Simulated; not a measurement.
# BaRu2Li2Ge2, ωPBEh: a self-consistent calculation at fixed positions

Program: an electronic-structure code (development build), plane waves with its own PAW datasets. The cell is a known structure type with other elements put in, at an estimated volume. It was generated, and needn't be a real material.

## Input

Lengths are in Å, energies in eV and positions fractional. Keys for the starting density, mixing and convergence are left out.

```yaml
crystal:
  lattice:
    - [4.604218, 0.0, 0.0]
    - [-2.302109, 3.987371, 0.0]
    - [0.0, -2.658244, 8.708068]
  atoms:
    - { symbol: Ba, position: [0.0, 0.0, 0.0] }
    - { symbol: Ru, position: [0.86435, 0.7287, 0.59305] }
    - { symbol: Ru, position: [0.13565, 0.2713, 0.40695] }
    - { symbol: Li, position: [0.4296, 0.8592, 0.2888] }
    - { symbol: Li, position: [0.5704, 0.1408, 0.7112] }
    - { symbol: Ge, position: [0.75706, 0.51412, 0.27118] }
    - { symbol: Ge, position: [0.24294, 0.48588, 0.72882] }
kpoints:
  mp_grid: { grid: [3, 3, 1], shift: [0, 0, 0] }
magnetization:
  spin_polarized: false
scf:
  occupations: { method: fermi_dirac }
hamiltonian:
  pseudopotentials: { kind: paw }
  xc: wpbeh
basis:
  ecutwfc: 420
```

## Result

The hybrid ran on the mesh above. Its free energy and density were then corrected to a 5×5×2 mesh, by adding the change that a PBE run showed between the two meshes.

- Free energy: -26707.0399 eV per cell, -3815.2914 eV per atom (its zero depends on the PAW datasets)
- Valence electrons: 76
- k-points at the start of the run: 4
- Spin: not polarised

Electrons near each atom are the smooth valence density's integral over a sphere (radii in Å: Ba 1.40, Ru 1.40, Li 1.40, Ge 1.40). The spheres may overlap, only waves up to 11 Å⁻¹ are summed, and the values aren't ionic charges.

| Atom | Electrons |
|---|---|
| Ba 1 | 7.32 |
| Ru 2 | 14.73 |
| Ru 3 | 14.73 |
| Li 4 | 2.76 |
| Li 5 | 2.76 |
| Ge 6 | 12.74 |
| Ge 7 | 12.74 |

Long-wave Fourier components of the smooth valence density, as its integral over the cell times exp(-iG·r), in electrons:

| h k l | d, Å | Re | Im |
|---|---|---|---|
| 0 0 1 | 8.708 | -21.4 | 0.00 |
| 0 0 2 | 4.354 | -11.0 | 0.00 |
| 1 0 0 | 3.942 | 17.8 | 0.00 |
| 1 -1 0 | 3.942 | 17.8 | 0.00 |
| 0 1 -1 | 3.942 | 17.8 | 0.00 |
| 1 0 -1 | 3.814 | -17.2 | 0.00 |
| 1 -1 1 | 3.814 | -17.2 | 0.00 |
| 0 1 0 | 3.814 | -17.2 | 0.00 |
| 1 0 1 | 3.403 | 3.22 | 0.00 |
| 1 -1 -1 | 3.403 | 3.22 | 0.00 |
| 0 1 -2 | 3.403 | 3.22 | 0.00 |
| 1 0 -2 | 3.170 | 1.34 | 0.00 |
| 1 -1 2 | 3.170 | 1.34 | 0.00 |
| 0 1 1 | 3.170 | 1.32 | 0.00 |

This state isn't known to be the ground state.
